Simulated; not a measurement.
# EuSi2Mn2, PBE: a self-consistent calculation at fixed positions

Program: an electronic-structure code (development build), plane waves with its own PAW datasets. The cell is a known structure type with other elements put in, then strained and with its atoms displaced. It was generated, and needn't be a real material.

## Input

Lengths are in Å, energies in eV and positions fractional. Keys for the starting density, mixing and convergence are left out.

```yaml
crystal:
  lattice:
    - [-0.002312, 4.053703, -0.003313]
    - [4.045277, -0.002312, -0.006317]
    - [2.029726, 2.030018, -5.292839]
  atoms:
    - { symbol: Eu, position: [0.001612, 0.989289, 0.018104] }
    - { symbol: Si, position: [0.419875, 0.434284, 0.207807] }
    - { symbol: Si, position: [0.603311, 0.607561, 0.762818] }
    - { symbol: Mn, position: [0.74674, 0.260683, 0.477735] }
    - { symbol: Mn, position: [0.215121, 0.75933, 0.509656] }
kpoints:
  mp_grid: { grid: [5, 5, 4], shift: [0.0, 0.5, 0.5] }
magnetization:
  spin_polarized: false
scf:
  occupations: { method: fermi_dirac }
  lower_state_search: "off"
hamiltonian:
  pseudopotentials: { kind: paw }
  xc: pbe
basis:
  ecutwfc: 420
```

## Result

- Free energy: -17830.5724 eV per cell, -3566.1145 eV per atom (its zero depends on the PAW datasets)
- Energy extrapolated to zero smearing: -17830.0795 eV per cell
- Valence electrons: 55
- k-points at the start of the run: 50
- Spin: not polarised

Electrons near each atom are the smooth valence density's integral over a sphere (radii in Å: Eu 1.40, Si 1.40, Mn 1.40). The spheres may overlap, only waves up to 11 Å⁻¹ are summed, and the values aren't ionic charges.

| Atom | Electrons |
|---|---|
| Eu 1 | 14.77 |
| Si 2 | 3.61 |
| Si 3 | 3.60 |
| Mn 4 | 14.51 |
| Mn 5 | 14.50 |

Long-wave Fourier components of the smooth valence density, as its integral over the cell times exp(-iG·r), in electrons:

| h k l | d, Å | Re | Im |
|---|---|---|---|
| 0 0 1 | 5.288 | -11.7 | -2.52 |
| 1 0 1 | 3.787 | 9.01 | -1.47 |
| 1 0 0 | 3.783 | 10.8 | 0.39 |
| 0 1 1 | 3.782 | 6.86 | -0.38 |
| 0 1 0 | 3.774 | 8.27 | 1.21 |
| 1 -1 0 | 2.865 | -8.73 | -4.28 |
| 1 1 1 | 2.862 | -9.15 | -2.71 |
| 1 0 2 | 2.662 | 7.24 | -2.32 |
| 0 1 2 | 2.662 | 13.1 | -1.24 |
| 1 0 -1 | 2.658 | 5.19 | 0.45 |
| 0 1 -1 | 2.654 | 10.8 | 1.20 |
| 0 0 2 | 2.644 | 25.4 | -0.71 |
| 1 1 2 | 2.520 | 25.8 | 1.16 |
| 1 -1 -1 | 2.520 | 26.0 | 2.86 |

This state isn't known to be the ground state.
